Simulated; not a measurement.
# Cl8Pb2PdHg2, r2SCAN: a self-consistent calculation at fixed positions

Program: an electronic-structure code (development build), plane waves with its own PAW datasets. The cell is a known structure type with other elements put in, at an estimated volume. It was generated, and needn't be a real material.

## Input

Lengths are in Å, energies in eV and positions fractional. Keys for the starting density, mixing and convergence are left out.

```yaml
crystal:
  lattice:
    - [5.637598, 3.339475, 0.0]
    - [5.637598, -3.339475, 0.0]
    - [3.202869, 0.0, -9.135729]
  atoms:
    - { symbol: Cl, position: [0.9177, 0.9177, 0.695] }
    - { symbol: Cl, position: [0.0823, 0.0823, 0.305] }
    - { symbol: Pb, position: [0.3982, 0.3982, 0.8356] }
    - { symbol: Pb, position: [0.6018, 0.6018, 0.1644] }
    - { symbol: Pd, position: [0.0, 0.0, 0.0] }
    - { symbol: Cl, position: [0.3494, 0.3494, 0.494] }
    - { symbol: Cl, position: [0.6506, 0.6506, 0.506] }
    - { symbol: Hg, position: [0.134, 0.134, 0.5993] }
    - { symbol: Hg, position: [0.866, 0.866, 0.4007] }
    - { symbol: Cl, position: [0.8965, 0.3759, 0.8711] }
    - { symbol: Cl, position: [0.6241, 0.1035, 0.1289] }
    - { symbol: Cl, position: [0.1035, 0.6241, 0.1289] }
    - { symbol: Cl, position: [0.3759, 0.8965, 0.8711] }
kpoints:
  mp_grid: { grid: [3, 3, 2], shift: [0.0, 0.0, 0.0] }
magnetization:
  spin_polarized: false
scf:
  occupations: { method: gaussian, width: 0.047 }
  lower_state_search: "off"
hamiltonian:
  pseudopotentials: { kind: paw }
  xc: r2scan
basis:
  ecutwfc: 500
```

## Result

- Free energy: -67160.0896 eV per cell, -5166.1607 eV per atom (its zero depends on the PAW datasets)
- Energy extrapolated to zero smearing: -67160.0849 eV per cell
- Valence electrons: 142
- k-points at the start of the run: 8
- Spin: not polarised

Electrons near each atom are the smooth valence density's integral over a sphere (radii in Å: Cl 1.28, Pb 1.40, Pd 1.40, Hg 1.40). The spheres may overlap, only waves up to 11 Å⁻¹ are summed, and the values aren't ionic charges.

| Atom | Electrons |
|---|---|
| Cl 1 | 6.24 |
| Cl 2 | 6.24 |
| Pb 3 | 11.66 |
| Pb 4 | 11.66 |
| Pd 5 | 17.61 |
| Cl 6 | 6.24 |
| Cl 7 | 6.24 |
| Hg 8 | 18.62 |
| Hg 9 | 18.62 |
| Cl 10 | 6.27 |
| Cl 11 | 6.27 |
| Cl 12 | 6.27 |
| Cl 13 | 6.27 |

Long-wave Fourier components of the smooth valence density, as its integral over the cell times exp(-iG·r), in electrons:

| h k l | d, Å | Re | Im |
|---|---|---|---|
| 0 0 1 | 9.136 | 0.15 | 0.00 |
| 0 1 0 | 5.657 | 25.0 | 0.00 |
| 1 0 0 | 5.657 | 25.0 | 0.00 |
| 1 1 1 | 5.447 | 30.6 | 0.00 |
| 1 1 0 | 5.320 | 16.9 | 0.00 |
| 0 1 1 | 5.240 | 13.2 | 0.00 |
| 1 0 1 | 5.240 | 13.2 | 0.00 |
| 0 0 2 | 4.568 | 16.6 | 0.00 |
| 0 1 -1 | 4.470 | -26.7 | 0.00 |
| 1 0 -1 | 4.470 | -26.7 | 0.00 |
| 1 1 2 | 4.225 | -17.3 | 0.00 |
| 1 1 -1 | 4.051 | 10.5 | 0.00 |
| 0 1 2 | 3.905 | 8.35 | 0.00 |
| 1 0 2 | 3.905 | 8.35 | 0.00 |

This state isn't known to be the ground state.
